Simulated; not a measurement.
# F6KYCs2, LDA with spin-orbit coupling: a self-consistent calculation at fixed positions

Program: an electronic-structure code (development build), plane waves with its own PAW datasets. The cell matches entry 1539460 of the Crystallography Open Database, at 1.040 times its volume per atom.

## Input

Lengths are in Å, energies in eV and positions fractional. Keys for the starting density, mixing and convergence are left out.

```yaml
crystal:
  lattice:
    - [0.0, 4.784356, 4.784356]
    - [4.784356, 0.0, 4.784356]
    - [4.784356, 4.784356, 0.0]
  atoms:
    - { symbol: F, position: [0.775, 0.225, 0.225] }
    - { symbol: F, position: [0.225, 0.775, 0.225] }
    - { symbol: F, position: [0.225, 0.775, 0.775] }
    - { symbol: F, position: [0.775, 0.225, 0.775] }
    - { symbol: F, position: [0.225, 0.225, 0.775] }
    - { symbol: F, position: [0.775, 0.775, 0.225] }
    - { symbol: K, position: [0.5, 0.5, 0.5] }
    - { symbol: "Y", position: [0.0, 0.0, 0.0] }
    - { symbol: Cs, position: [0.25, 0.25, 0.25] }
    - { symbol: Cs, position: [0.75, 0.75, 0.75] }
kpoints:
  mp_grid: { grid: [3, 3, 3], shift: [0.0, 0.0, 0.0] }
magnetization:
  noncollinear: true
  spin_orbit: true
scf:
  occupations: { method: fermi_dirac }
hamiltonian:
  pseudopotentials: { kind: paw_fr }
  xc: lda
basis:
  ecutwfc: 420
```

## Result

- Free energy: -21039.7348 eV per cell, -2103.9735 eV per atom (its zero depends on the PAW datasets)
- Energy extrapolated to zero smearing: -21039.7348 eV per cell
- Valence electrons: 80
- k-points at the start of the run: 4
- Spin: spinor wavefunctions, with every site's spin moment under 0.01 μB

Electrons near each atom are the smooth valence density's integral over a sphere (radii in Å: F 0.96, K 1.40, Y 1.40, Cs 1.40). The spheres may overlap, only waves up to 11 Å⁻¹ are summed, and the values aren't ionic charges.

| Atom | Electrons |
|---|---|
| F 1 | 6.68 |
| F 2 | 6.68 |
| F 3 | 6.68 |
| F 4 | 6.68 |
| F 5 | 6.68 |
| F 6 | 6.68 |
| K 7 | 7.86 |
| Y 8 | 9.20 |
| Cs 9 | 6.65 |
| Cs 10 | 6.65 |

Long-wave Fourier components of the smooth valence density, as its integral over the cell times exp(-iG·r), in electrons:

| h k l | d, Å | Re | Im |
|---|---|---|---|
| 0 0 1 | 5.524 | 7.28 | 0.00 |
| 0 1 0 | 5.524 | 7.28 | 0.00 |
| 1 0 0 | 5.524 | 7.28 | 0.00 |
| 1 1 1 | 5.524 | 7.28 | 0.00 |
| 0 1 1 | 4.784 | 17.1 | 0.00 |
| 1 0 1 | 4.784 | 17.1 | 0.00 |
| 1 1 0 | 4.784 | 17.1 | 0.00 |
| 0 1 -1 | 3.383 | 8.38 | 0.00 |
| 1 0 -1 | 3.383 | 8.38 | 0.00 |
| 1 1 2 | 3.383 | 8.38 | 0.00 |
| 1 -1 0 | 3.383 | 8.38 | 0.00 |
| 1 2 1 | 3.383 | 8.38 | 0.00 |
| 2 1 1 | 3.383 | 8.38 | 0.00 |
| 1 1 -1 | 2.885 | -1.35 | 0.00 |

This state isn't known to be the ground state.
